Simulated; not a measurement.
# O2V4, a composed functional: a self-consistent calculation at fixed positions

Program: an electronic-structure code (development build), plane waves with its own PAW datasets. The cell is a known structure type with other elements put in, at an estimated volume. It was generated, and needn't be a real material.

## Input

Lengths are in Å, energies in eV and positions fractional. Keys for the starting density, mixing and convergence are left out.

```yaml
crystal:
  lattice:
    - [0.0, 3.323304, 3.323304]
    - [3.323304, 0.0, 3.323304]
    - [3.323304, 3.323304, 0.0]
  atoms:
    - { symbol: O, position: [0.0, 0.0, 0.0] }
    - { symbol: O, position: [0.25, 0.25, 0.25] }
    - { symbol: V, position: [0.625, 0.625, 0.625] }
    - { symbol: V, position: [0.125, 0.625, 0.625] }
    - { symbol: V, position: [0.625, 0.625, 0.125] }
    - { symbol: V, position: [0.625, 0.125, 0.625] }
kpoints:
  mp_grid: { grid: [5, 5, 5], shift: [0.0, 0.0, 0.0] }
magnetization:
  spin_polarized: false
scf:
  occupations: { method: fermi_dirac }
  lower_state_search: "off"
hamiltonian:
  pseudopotentials: { kind: paw }
  xc: { exchange: { rpw86: 0.59, b88: 0.41 }, correlation: lda }
basis:
  ecutwfc: 420
```

## Result

- Free energy: -12958.3064 eV per cell, -2159.7177 eV per atom (its zero depends on the PAW datasets)
- Energy extrapolated to zero smearing: -12958.2171 eV per cell
- Valence electrons: 64
- k-points at the start of the run: 10
- Spin: not polarised

Electrons near each atom are the smooth valence density's integral over a sphere (radii in Å: O 0.95, V 1.40). The spheres may overlap, only waves up to 11 Å⁻¹ are summed, and the values aren't ionic charges.

| Atom | Electrons |
|---|---|
| O 1 | 5.44 |
| O 2 | 5.44 |
| V 3 | 12.75 |
| V 4 | 12.75 |
| V 5 | 12.75 |
| V 6 | 12.75 |

Long-wave Fourier components of the smooth valence density, as its integral over the cell times exp(-iG·r), in electrons:

| h k l | d, Å | Re | Im |
|---|---|---|---|
| 0 0 1 | 3.837 | -8.85 | 8.85 |
| 0 1 0 | 3.837 | -8.85 | 8.85 |
| 1 0 0 | 3.837 | -8.85 | 8.85 |
| 1 1 1 | 3.837 | -8.85 | -8.85 |
| 0 1 -1 | 2.350 | 7.75 | 0.00 |
| 1 0 -1 | 2.350 | 7.75 | 0.00 |
| 1 1 2 | 2.350 | 7.75 | 0.00 |
| 1 -1 0 | 2.350 | 7.75 | 0.00 |
| 1 2 1 | 2.350 | 7.75 | 0.00 |
| 2 1 1 | 2.350 | 7.75 | 0.00 |
| 1 1 -1 | 2.004 | 11.1 | -11.1 |
| 1 2 0 | 2.004 | 11.1 | 11.1 |
| 2 1 0 | 2.004 | 11.1 | 11.1 |
| 2 2 1 | 2.004 | 11.1 | -11.1 |

This state isn't known to be the ground state.
